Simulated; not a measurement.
# CrF6K2Na, PBE +U: a self-consistent calculation at fixed positions

Program: an electronic-structure code (development build), plane waves with its own PAW datasets. The cell matches entry 1518171 of the Crystallography Open Database, at 1.022 times its volume per atom.

## Input

Lengths are in Å, energies in eV and positions fractional. Keys for the starting density, mixing and convergence are left out.

```yaml
crystal:
  lattice:
    - [0.0, 4.16712119, 4.16712119]
    - [4.16712119, 0.0, 4.16712119]
    - [4.16712119, 4.16712119, 0.0]
  atoms:
    - { symbol: Cr, position: [0.0, 0.0, 0.0] }
    - { symbol: F, position: [0.7707, 0.2293, 0.2293] }
    - { symbol: F, position: [0.2293, 0.7707, 0.2293] }
    - { symbol: F, position: [0.2293, 0.7707, 0.7707] }
    - { symbol: F, position: [0.7707, 0.2293, 0.7707] }
    - { symbol: F, position: [0.2293, 0.2293, 0.7707] }
    - { symbol: F, position: [0.7707, 0.7707, 0.2293] }
    - { symbol: K, position: [0.25, 0.25, 0.25] }
    - { symbol: K, position: [0.75, 0.75, 0.75] }
    - { symbol: Na, position: [0.5, 0.5, 0.5] }
kpoints:
  mp_grid: { grid: [4, 4, 4], shift: [0.0, 0.0, 0.0] }
magnetization:
  spin_polarized: true
scf:
  occupations: { method: fermi_dirac }
hamiltonian:
  pseudopotentials: { kind: paw }
  xc: pbe
  hubbard:
    projectors: all-electron-ortho-atomic
    sites: [{ species: Cr, l: d, u_eff: 5.28 }]
total_charge: -2
basis:
  ecutwfc: 420
```

## Result

- Free energy: -12781.1441 eV per cell, -1278.1144 eV per atom (its zero depends on the PAW datasets)
- Energy extrapolated to zero smearing: -12781.1167 eV per cell
- Valence electrons: 85
- k-points at the start of the run: 36 (the crystal's symmetry wasn't imposed)
- Spin: collinear
- Total spin moment of the cell: about 4.1 μB

Electrons near each atom are the smooth valence density's integral over a sphere (radii in Å: Cr 1.40, F 0.96, K 1.40, Na 1.40). The spheres may overlap, only waves up to 11 Å⁻¹ are summed, and the values aren't ionic charges. The spin moments are the program's own, from other spheres that don't overlap.

| Atom | Electrons | Spin moment, μB |
|---|---|---|
| Cr 1 | 14.68 | 3.03 |
| F 2 | 6.79 | 0.03 |
| F 3 | 6.78 | 0.01 |
| F 4 | 6.79 | 0.03 |
| F 5 | 6.78 | 0.01 |
| F 6 | 6.79 | 0.03 |
| F 7 | 6.79 | 0.03 |
| K 8 | 7.90 | 0.01 |
| K 9 | 7.90 | 0.01 |
| Na 10 | 8.63 | 0.01 |

Eigenvalues of the Hubbard occupation matrices (spin up; spin down):

- Cr 1 3d: 0.22 0.98 0.99 0.99 0.99; 0.06 0.06 0.06 0.12 0.13

Long-wave Fourier components of the smooth valence density, as its integral over the cell times exp(-iG·r), in electrons:

| h k l | d, Å | Re | Im |
|---|---|---|---|
| 0 0 1 | 4.812 | 8.92 | 0.00 |
| 0 1 0 | 4.812 | 8.92 | 0.00 |
| 1 0 0 | 4.812 | 8.92 | 0.00 |
| 1 1 1 | 4.812 | 8.92 | 0.00 |
| 0 1 1 | 4.167 | 18.8 | 0.00 |
| 1 0 1 | 4.167 | 18.9 | 0.00 |
| 1 1 0 | 4.167 | 18.8 | 0.00 |
| 0 1 -1 | 2.947 | 15.6 | 0.00 |
| 1 0 -1 | 2.947 | 15.5 | 0.00 |
| 1 1 2 | 2.947 | 15.6 | 0.00 |
| 1 -1 0 | 2.947 | 15.6 | 0.00 |
| 1 2 1 | 2.947 | 15.5 | 0.00 |
| 2 1 1 | 2.947 | 15.6 | 0.00 |
| 1 1 -1 | 2.513 | 1.00 | 0.00 |

This state isn't known to be the ground state.
